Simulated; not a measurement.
# SbI2Rh2, PBE: a self-consistent calculation at fixed positions

Program: an electronic-structure code (development build), plane waves with its own PAW datasets. The cell is disordered. It was generated, and needn't be a real material.

## Input

Lengths are in Å, energies in eV and positions fractional. Keys for the starting density, mixing and convergence are left out.

```yaml
crystal:
  lattice:
    - [6.241565, 0.428456, 0.150069]
    - [0.0648, 4.459934, -1.243537]
    - [0.643723, 3.543667, 4.812742]
  atoms:
    - { symbol: Sb, position: [0.538116, 0.546428, 0.846048] }
    - { symbol: I, position: [0.339217, 0.206389, 0.552102] }
    - { symbol: I, position: [0.6863, 0.875247, 0.178996] }
    - { symbol: Rh, position: [0.024608, 0.436712, 0.971079] }
    - { symbol: Rh, position: [0.844212, 0.131562, 0.555577] }
kpoints:
  mp_grid: { grid: [3, 4, 3], shift: [0.5, 0.5, 0.0] }
magnetization:
  spin_polarized: false
scf:
  occupations: { method: fermi_dirac }
  lower_state_search: "off"
hamiltonian:
  pseudopotentials: { kind: paw }
  xc: pbe
basis:
  ecutwfc: 420
```

## Result

- Free energy: -34311.3482 eV per cell, -6862.2696 eV per atom (its zero depends on the PAW datasets)
- Energy extrapolated to zero smearing: -34311.2055 eV per cell
- Valence electrons: 83
- k-points at the start of the run: 18
- Spin: not polarised

Electrons near each atom are the smooth valence density's integral over a sphere (radii in Å: Sb 1.40, I 1.40, Rh 1.40). The spheres may overlap, only waves up to 11 Å⁻¹ are summed, and the values aren't ionic charges.

| Atom | Electrons |
|---|---|
| Sb 1 | 12.79 |
| I 2 | 14.98 |
| I 3 | 14.96 |
| Rh 4 | 15.71 |
| Rh 5 | 15.73 |

Long-wave Fourier components of the smooth valence density, as its integral over the cell times exp(-iG·r), in electrons:

| h k l | d, Å | Re | Im |
|---|---|---|---|
| 1 0 0 | 6.170 | -2.62 | 14.3 |
| 0 0 1 | 5.557 | 0.32 | 9.65 |
| 1 0 1 | 4.478 | 12.9 | 2.85 |
| 0 1 0 | 4.330 | -1.41 | -15.2 |
| 0 1 1 | 4.195 | -12.1 | 6.51 |
| 1 0 -1 | 3.851 | -3.98 | 5.54 |
| 1 1 1 | 3.698 | -5.26 | 6.54 |
| 1 1 0 | 3.571 | -12.8 | 1.47 |
| 1 -1 0 | 3.518 | 8.71 | 20.6 |
| 1 -1 -1 | 3.279 | -13.2 | 3.92 |
| 2 0 0 | 3.085 | 2.50 | 4.64 |
| 0 1 -1 | 2.954 | -31.3 | 28.4 |
| 2 0 1 | 2.888 | 10.1 | -14.3 |
| 0 1 2 | 2.828 | -8.88 | -43.9 |

This state isn't known to be the ground state.
